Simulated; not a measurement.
# F6K2Co, PBE: a self-consistent calculation at fixed positions

Program: an electronic-structure code (development build), plane waves with its own PAW datasets. The cell is a known structure type with other elements put in, then strained and with its atoms displaced. It was generated, and needn't be a real material.

## Input

Lengths are in Å, energies in eV and positions fractional. Keys for the starting density, mixing and convergence are left out.

```yaml
crystal:
  lattice:
    - [0.015143, 4.178443, 4.179473]
    - [4.179916, 0.006121, 4.188495]
    - [4.17914, 4.186689, 0.006897]
  atoms:
    - { symbol: F, position: [0.80349, 0.191547, 0.204495] }
    - { symbol: F, position: [0.184204, 0.80037, 0.210521] }
    - { symbol: F, position: [0.195437, 0.811582, 0.811572] }
    - { symbol: F, position: [0.81593, 0.196118, 0.799369] }
    - { symbol: F, position: [0.182914, 0.196262, 0.807482] }
    - { symbol: F, position: [0.809618, 0.81097, 0.192618] }
    - { symbol: K, position: [0.247453, 0.259484, 0.243575] }
    - { symbol: K, position: [0.75395, 0.751224, 0.749474] }
    - { symbol: Co, position: [0.998155, 0.007559, 0.997065] }
kpoints:
  mp_grid: { grid: [4, 4, 4], shift: [0.0, 0.0, 0.0] }
magnetization:
  spin_polarized: false
scf:
  occupations: { method: fermi_dirac }
  lower_state_search: "off"
hamiltonian:
  pseudopotentials: { kind: paw }
  xc: pbe
basis:
  ecutwfc: 420
```

## Result

- Free energy: -13051.9944 eV per cell, -1450.2216 eV per atom (its zero depends on the PAW datasets)
- Energy extrapolated to zero smearing: -13051.8625 eV per cell
- Valence electrons: 77
- k-points at the start of the run: 36
- Spin: not polarised

Electrons near each atom are the smooth valence density's integral over a sphere (radii in Å: F 0.96, K 1.40, Co 1.39). The spheres may overlap, only waves up to 11 Å⁻¹ are summed, and the values aren't ionic charges.

| Atom | Electrons |
|---|---|
| F 1 | 6.84 |
| F 2 | 6.81 |
| F 3 | 6.88 |
| F 4 | 6.88 |
| F 5 | 6.92 |
| F 6 | 6.87 |
| K 7 | 7.77 |
| K 8 | 7.77 |
| Co 9 | 23.38 |

Long-wave Fourier components of the smooth valence density, as its integral over the cell times exp(-iG·r), in electrons:

| h k l | d, Å | Re | Im |
|---|---|---|---|
| 1 1 1 | 4.834 | 28.7 | -0.64 |
| 0 1 0 | 4.825 | 27.6 | -0.74 |
| 0 0 1 | 4.824 | 27.1 | -0.12 |
| 1 0 0 | 4.811 | 29.2 | 0.30 |
| 1 1 0 | 4.181 | 17.1 | 0.03 |
| 1 0 1 | 4.179 | 16.5 | 0.20 |
| 0 1 1 | 4.172 | 16.7 | -0.23 |
| 1 2 1 | 2.959 | 17.1 | -0.68 |
| 1 1 2 | 2.958 | 16.1 | 1.41 |
| 0 1 -1 | 2.957 | 15.8 | -1.11 |
| 2 1 1 | 2.955 | 17.6 | -0.88 |
| 1 -1 0 | 2.948 | 16.7 | 1.49 |
| 1 0 -1 | 2.947 | 16.5 | -0.66 |
| 2 2 1 | 2.523 | 10.4 | -0.91 |

This state isn't known to be the ground state.
